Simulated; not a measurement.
# MoSi2, a composed functional: a self-consistent calculation at fixed positions

Program: an electronic-structure code (development build), plane waves with its own PAW datasets. The cell is strained, with displaced atoms. It was generated, and needn't be a real material.

## Input

Lengths are in Å, energies in eV and positions fractional. Keys for the starting density, mixing and convergence are left out.

```yaml
crystal:
  lattice:
    - [0.003952, 3.174969, -0.007313]
    - [3.177053, 0.003952, 0.006251]
    - [1.582825, 1.598444, -3.908907]
  atoms:
    - { symbol: Mo, position: [0.022475, 0.024342, 0.009422], spin: 2.0 }
    - { symbol: Si, position: [0.323408, 0.365921, 0.314389] }
    - { symbol: Si, position: [0.712346, 0.689121, 0.624877] }
kpoints:
  mp_grid: { grid: [4, 4, 3], shift: [0, 0, 0] }
magnetization:
  spin_polarized: true
scf:
  occupations: { method: fermi_dirac }
hamiltonian:
  pseudopotentials: { kind: paw }
  xc:
    exchange: pbe
    correlation: pbe
    exx: { coeff: 0.359, omega: 0.239 }
basis:
  ecutwfc: 420
```

## Result

The hybrid ran on the mesh above. Its free energy and density were then corrected to a 6×6×5 mesh, by adding the change that a PBE run showed between the two meshes.

- Free energy: -6233.0787 eV per cell, -2077.6929 eV per atom (its zero depends on the PAW datasets)
- Valence electrons: 22
- k-points at the start of the run: 26
- Spin: collinear
- Total spin moment of the cell: about 0.0 μB

Electrons near each atom are the smooth valence density's integral over a sphere (radii in Å: Mo 1.40, Si 1.40). The spheres may overlap, only waves up to 11 Å⁻¹ are summed, and the values aren't ionic charges. The spin moments are the program's own, from other spheres that don't overlap.

| Atom | Electrons | Spin moment, μB |
|---|---|---|
| Mo 1 | 13.12 | 0.04 |
| Si 2 | 3.99 | 0.00 |
| Si 3 | 3.84 | 0.00 |

Long-wave Fourier components of the smooth valence density, as its integral over the cell times exp(-iG·r), in electrons:

| h k l | d, Å | Re | Im |
|---|---|---|---|
| 0 0 1 | 3.908 | 7.65 | -1.04 |
| 0 1 0 | 2.947 | 6.47 | -0.98 |
| 1 0 1 | 2.946 | 6.27 | -1.65 |
| 0 1 1 | 2.939 | 6.62 | -1.64 |
| 1 0 0 | 2.937 | 6.86 | -1.01 |
| 1 1 1 | 2.249 | 5.45 | -1.86 |
| 1 -1 0 | 2.243 | 5.72 | 0.10 |
| 1 0 2 | 2.019 | 4.18 | -1.06 |
| 0 1 -1 | 2.019 | 4.30 | -0.42 |
| 0 1 2 | 2.011 | 4.11 | -1.11 |
| 1 0 -1 | 2.010 | 4.24 | -0.35 |
| 0 0 2 | 1.954 | 3.94 | -0.45 |
| 1 -1 1 | 1.950 | 4.10 | -0.22 |
| 1 1 2 | 1.949 | 3.74 | -1.65 |

This state isn't known to be the ground state.
